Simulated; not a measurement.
# CaF6Cr, r2SCAN: a self-consistent calculation at fixed positions

Program: an electronic-structure code (development build), plane waves with its own PAW datasets. The cell is a slab in vacuum. It was generated, and needn't be a real material.

## Input

Lengths are in Å, energies in eV and positions fractional. Keys for the starting density, mixing and convergence are left out.

```yaml
crystal:
  lattice:
    - [4.537112, 0.0, 0.0]
    - [-0.70323, 4.584092, 0.0]
    - [0.0, 0.0, 20.82312622]
  atoms:
    - { symbol: Ca, position: [0.462574, 0.464565, 0.45585343] }
    - { symbol: F, position: [0.857873, 0.236433, 0.40929478] }
    - { symbol: F, position: [0.222907, 0.848716, 0.40819999] }
    - { symbol: F, position: [0.186439, 0.176378, 0.55174158] }
    - { symbol: F, position: [0.085683, 0.675136, 0.50405351] }
    - { symbol: F, position: [0.635538, 0.597528, 0.59180001] }
    - { symbol: F, position: [0.704755, 0.116113, 0.51009442] }
    - { symbol: Cr, position: [0.848129, 0.931745, 0.56961585] }
kpoints:
  mp_grid: { grid: [4, 4, 1], shift: [0.5, 0.0, 0.0] }
magnetization:
  spin_polarized: false
scf:
  occupations: { method: fermi_dirac }
  lower_state_search: "off"
hamiltonian:
  pseudopotentials: { kind: paw }
  xc: r2scan
efield:
  axis: 3
  dipole_correction: true
basis:
  ecutwfc: 500
```

## Result

- Free energy: -10062.3751 eV per cell, -1257.7969 eV per atom (its zero depends on the PAW datasets)
- Energy extrapolated to zero smearing: -10062.2155 eV per cell
- Valence electrons: 66
- k-points at the start of the run: 8
- Spin: not polarised

Electrons near each atom are the smooth valence density's integral over a sphere (radii in Å: Ca 1.40, F 0.96, Cr 1.40). The spheres may overlap, only waves up to 11 Å⁻¹ are summed, and the values aren't ionic charges.

| Atom | Electrons |
|---|---|
| Ca 1 | 8.24 |
| F 2 | 6.57 |
| F 3 | 6.55 |
| F 4 | 6.72 |
| F 5 | 6.64 |
| F 6 | 6.73 |
| F 7 | 6.76 |
| Cr 8 | 14.58 |

Long-wave Fourier components of the smooth valence density, as its integral over the cell times exp(-iG·r), in electrons:

| h k l | d, Å | Re | Im |
|---|---|---|---|
| 0 0 1 | 20.823 | -60.0 | 2.10 |
| 0 0 2 | 10.412 | 44.0 | -4.28 |
| 0 0 3 | 6.941 | -22.9 | 6.44 |
| 0 0 4 | 5.206 | 2.85 | -8.26 |
| 0 1 0 | 4.584 | 6.83 | 1.29 |
| 1 0 0 | 4.485 | 6.69 | 7.71 |
| 0 1 1 | 4.477 | -9.14 | 1.24 |
| 0 1 -1 | 4.477 | -3.12 | -2.83 |
| 1 0 1 | 4.384 | -12.0 | -6.31 |
| 1 0 -1 | 4.384 | -0.10 | -6.94 |
| 0 1 2 | 4.195 | 9.08 | -5.05 |
| 0 1 -2 | 4.195 | -0.72 | 4.13 |
| 0 0 5 | 4.165 | 11.3 | 9.25 |
| 1 0 2 | 4.119 | 14.4 | 2.33 |

This state isn't known to be the ground state.
